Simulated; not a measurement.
# B2As, PBE: a self-consistent calculation at fixed positions

Program: an electronic-structure code (development build), plane waves with its own PAW datasets. The cell is a known structure type with other elements put in, then strained and with its atoms displaced. It was generated, and needn't be a real material.

## Input

Lengths are in Å, energies in eV and positions fractional. Keys for the starting density, mixing and convergence are left out.

```yaml
crystal:
  lattice:
    - [1.589075, 2.713023, -0.087666]
    - [-1.752811, 2.807556, -0.064577]
    - [-0.024735, -0.094164, 3.607757]
  atoms:
    - { symbol: B, position: [0.323772, 0.332469, 0.483848] }
    - { symbol: B, position: [0.660554, 0.676306, 0.49379] }
    - { symbol: As, position: [0.987944, 0.005283, 0.010964] }
kpoints:
  mp_grid: { grid: [6, 6, 5], shift: [0.0, 0.0, 0.5] }
magnetization:
  spin_polarized: false
scf:
  occupations: { method: fermi_dirac }
  lower_state_search: "off"
hamiltonian:
  pseudopotentials: { kind: paw }
  xc: pbe
basis:
  ecutwfc: 420
```

## Result

- Free energy: -5165.3628 eV per cell, -1721.7876 eV per atom (its zero depends on the PAW datasets)
- Energy extrapolated to zero smearing: -5165.3504 eV per cell
- Valence electrons: 21
- k-points at the start of the run: 92
- Spin: not polarised

Electrons near each atom are the smooth valence density's integral over a sphere (radii in Å: B 1.15, As 1.40). The spheres may overlap, only waves up to 11 Å⁻¹ are summed, and the values aren't ionic charges.

| Atom | Electrons |
|---|---|
| B 1 | 2.85 |
| B 2 | 2.84 |
| As 3 | 13.89 |

Long-wave Fourier components of the smooth valence density, as its integral over the cell times exp(-iG·r), in electrons:

| h k l | d, Å | Re | Im |
|---|---|---|---|
| 0 0 1 | 3.603 | 7.58 | -0.99 |
| 0 1 0 | 2.931 | 8.54 | -0.29 |
| 1 0 0 | 2.783 | 8.28 | 0.66 |
| 1 1 0 | 2.754 | 8.14 | 0.37 |
| 0 1 -1 | 2.290 | 8.90 | 0.21 |
| 0 1 1 | 2.258 | 8.65 | -0.79 |
| 1 1 -1 | 2.248 | 8.65 | 0.85 |
| 1 0 -1 | 2.248 | 8.63 | 1.13 |
| 1 0 1 | 2.160 | 8.28 | 0.12 |
| 1 1 1 | 2.133 | 8.28 | -0.14 |
| 0 0 2 | 1.802 | 7.02 | -0.79 |
| 1 -1 0 | 1.669 | 5.99 | 0.65 |
| 1 2 0 | 1.650 | 5.91 | 0.06 |
| 2 1 0 | 1.570 | 5.37 | 0.64 |

This state isn't known to be the ground state.
